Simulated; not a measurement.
# Fe2B2O6, PBE +U: a self-consistent calculation at fixed positions

Program: an electronic-structure code (development build), plane waves with its own PAW datasets. The cell is strained, with displaced atoms. It was generated, and needn't be a real material.

## Input

Lengths are in Å, energies in eV and positions fractional. Keys for the starting density, mixing and convergence are left out.

```yaml
crystal:
  lattice:
    - [4.474276, 0.046633, -0.006663]
    - [-2.196753, 3.857958, -0.033774]
    - [-0.03388, -2.632242, 4.701157]
  atoms:
    - { symbol: Fe, position: [0.991191, 0.994579, 0.981313] }
    - { symbol: Fe, position: [0.532612, 0.040028, 0.503082] }
    - { symbol: B, position: [0.245652, 0.497288, 0.738549] }
    - { symbol: B, position: [0.732474, 0.469942, 0.229531] }
    - { symbol: O, position: [0.578465, 0.521206, 0.749593] }
    - { symbol: O, position: [0.215244, 0.750942, 0.744202] }
    - { symbol: O, position: [0.988627, 0.23382, 0.80418] }
    - { symbol: O, position: [0.443107, 0.48703, 0.251708] }
    - { symbol: O, position: [0.716893, 0.17582, 0.24905] }
    - { symbol: O, position: [0.088984, 0.828869, 0.25381] }
kpoints:
  mp_grid: { grid: [5, 5, 4], shift: [0.5, 0.0, 0.0] }
magnetization:
  spin_polarized: true
scf:
  occupations: { method: fermi_dirac, width: 0.0846 }
hamiltonian:
  pseudopotentials: { kind: paw }
  xc: pbe
  hubbard:
    projectors: all-electron-ortho-atomic
    sites: [{ species: Fe, l: d, u_eff: 5.09 }]
basis:
  ecutwfc: 420
```

## Result

- Free energy: -12672.6221 eV per cell, -1267.2622 eV per atom (its zero depends on the PAW datasets)
- Energy extrapolated to zero smearing: -12672.6221 eV per cell
- Valence electrons: 74
- k-points at the start of the run: 51
- Spin: collinear
- Total spin moment of the cell: about 0.0 μB

Electrons near each atom are the smooth valence density's integral over a sphere (radii in Å: Fe 1.40, B 1.15, O 0.95). The spheres may overlap, only waves up to 11 Å⁻¹ are summed, and the values aren't ionic charges. The spin moments are the program's own, from other spheres that don't overlap.

| Atom | Electrons | Spin moment, μB |
|---|---|---|
| Fe 1 | 16.86 | -3.62 |
| Fe 2 | 16.25 | 3.69 |
| B 3 | 6.16 | -0.01 |
| B 4 | 5.17 | 0.00 |
| O 5 | 5.99 | 0.00 |
| O 6 | 6.14 | -0.02 |
| O 7 | 6.05 | -0.06 |
| O 8 | 5.98 | 0.01 |
| O 9 | 6.05 | 0.04 |
| O 10 | 5.82 | 0.05 |

Long-wave Fourier components of the smooth valence density, as its integral over the cell times exp(-iG·r), in electrons:

| h k l | d, Å | Re | Im |
|---|---|---|---|
| 0 0 1 | 4.676 | 1.46 | 1.50 |
| 0 1 -1 | 3.758 | 2.14 | 3.98 |
| 1 0 0 | 3.756 | 0.31 | 1.44 |
| 1 -1 0 | 3.698 | -0.49 | -0.52 |
| 1 0 -1 | 3.433 | 19.7 | -5.29 |
| 1 -1 1 | 3.379 | 16.8 | 3.82 |
| 0 1 0 | 3.368 | 15.8 | -2.54 |
| 0 1 -2 | 2.627 | 23.3 | -5.72 |
| 1 0 1 | 2.596 | 25.3 | 2.46 |
| 1 -1 -1 | 2.581 | 25.6 | 0.80 |
| 0 0 2 | 2.338 | -4.26 | 3.85 |
| 1 0 -2 | 2.293 | 0.92 | -1.20 |
| 1 -1 2 | 2.273 | -2.13 | 3.58 |
| 1 1 -1 | 2.260 | 8.79 | -3.18 |

This state isn't known to be the ground state.
